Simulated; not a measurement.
# Ni2S4, r2SCANh: a self-consistent calculation at fixed positions

Program: an electronic-structure code (development build), plane waves with its own PAW datasets. The cell is a known structure type with other elements put in, at an estimated volume. It was generated, and needn't be a real material.

## Input

Lengths are in Å, energies in eV and positions fractional. Keys for the starting density, mixing and convergence are left out.

```yaml
crystal:
  lattice:
    - [5.597534, 0.0, 0.0]
    - [0.0, 5.597534, 0.0]
    - [0.0, 0.0, 3.790743]
  atoms:
    - { symbol: Ni, position: [0.0, 0.0, 0.0], spin: 2.0 }
    - { symbol: Ni, position: [0.5, 0.5, 0.5], spin: 2.0 }
    - { symbol: S, position: [0.306, 0.306, 0.0], spin: 0.0 }
    - { symbol: S, position: [0.194, 0.806, 0.5], spin: 0.0 }
    - { symbol: S, position: [0.694, 0.694, 0.0], spin: 0.0 }
    - { symbol: S, position: [0.806, 0.194, 0.5], spin: 0.0 }
kpoints:
  mp_grid: { grid: [3, 3, 5], shift: [0, 0, 0] }
magnetization:
  spin_polarized: true
scf:
  occupations: { method: fermi_dirac, width: 0.0177 }
hamiltonian:
  pseudopotentials: { kind: paw }
  xc: r2scanh
basis:
  ecutwfc: 500
```

## Result

- Free energy: -15310.2971 eV per cell, -2551.7162 eV per atom (its zero depends on the PAW datasets)
- Energy extrapolated to zero smearing: -15310.2965 eV per cell
- Valence electrons: 60
- k-points at the start of the run: 9
- Spin: collinear
- Total spin moment of the cell: about 0.0 μB

Electrons near each atom are the smooth valence density's integral over a sphere (radii in Å: Ni 1.38, S 1.32). The spheres may overlap, only waves up to 11 Å⁻¹ are summed, and the values aren't ionic charges. The spin moments are the program's own, from other spheres that don't overlap.

| Atom | Electrons | Spin moment, μB |
|---|---|---|
| Ni 1 | 17.38 | 1.29 |
| Ni 2 | 17.38 | 1.29 |
| S 3 | 5.11 | -0.47 |
| S 4 | 5.11 | -0.48 |
| S 5 | 5.11 | -0.47 |
| S 6 | 5.11 | -0.48 |

Long-wave Fourier components of the smooth valence density, as its integral over the cell times exp(-iG·r), in electrons:

| h k l | d, Å | Re | Im |
|---|---|---|---|
| 1 1 0 | 3.958 | 31.6 | 0.00 |
| 1 -1 0 | 3.958 | 31.6 | 0.00 |
| 0 1 1 | 3.139 | 23.7 | 0.00 |
| 0 1 -1 | 3.139 | 23.7 | 0.00 |
| 1 0 1 | 3.139 | 23.7 | 0.00 |
| 1 0 -1 | 3.139 | 23.7 | 0.00 |
| 0 2 0 | 2.799 | 19.3 | 0.00 |
| 2 0 0 | 2.799 | 19.3 | 0.00 |
| 1 1 1 | 2.738 | -7.47 | 0.00 |
| 1 1 -1 | 2.738 | -7.47 | 0.00 |
| 1 -1 1 | 2.738 | 7.47 | 0.00 |
| 1 -1 -1 | 2.738 | 7.47 | 0.00 |
| 1 2 0 | 2.503 | 4.25 | 0.00 |
| 1 -2 0 | 2.503 | -4.24 | 0.00 |

This state isn't known to be the ground state.
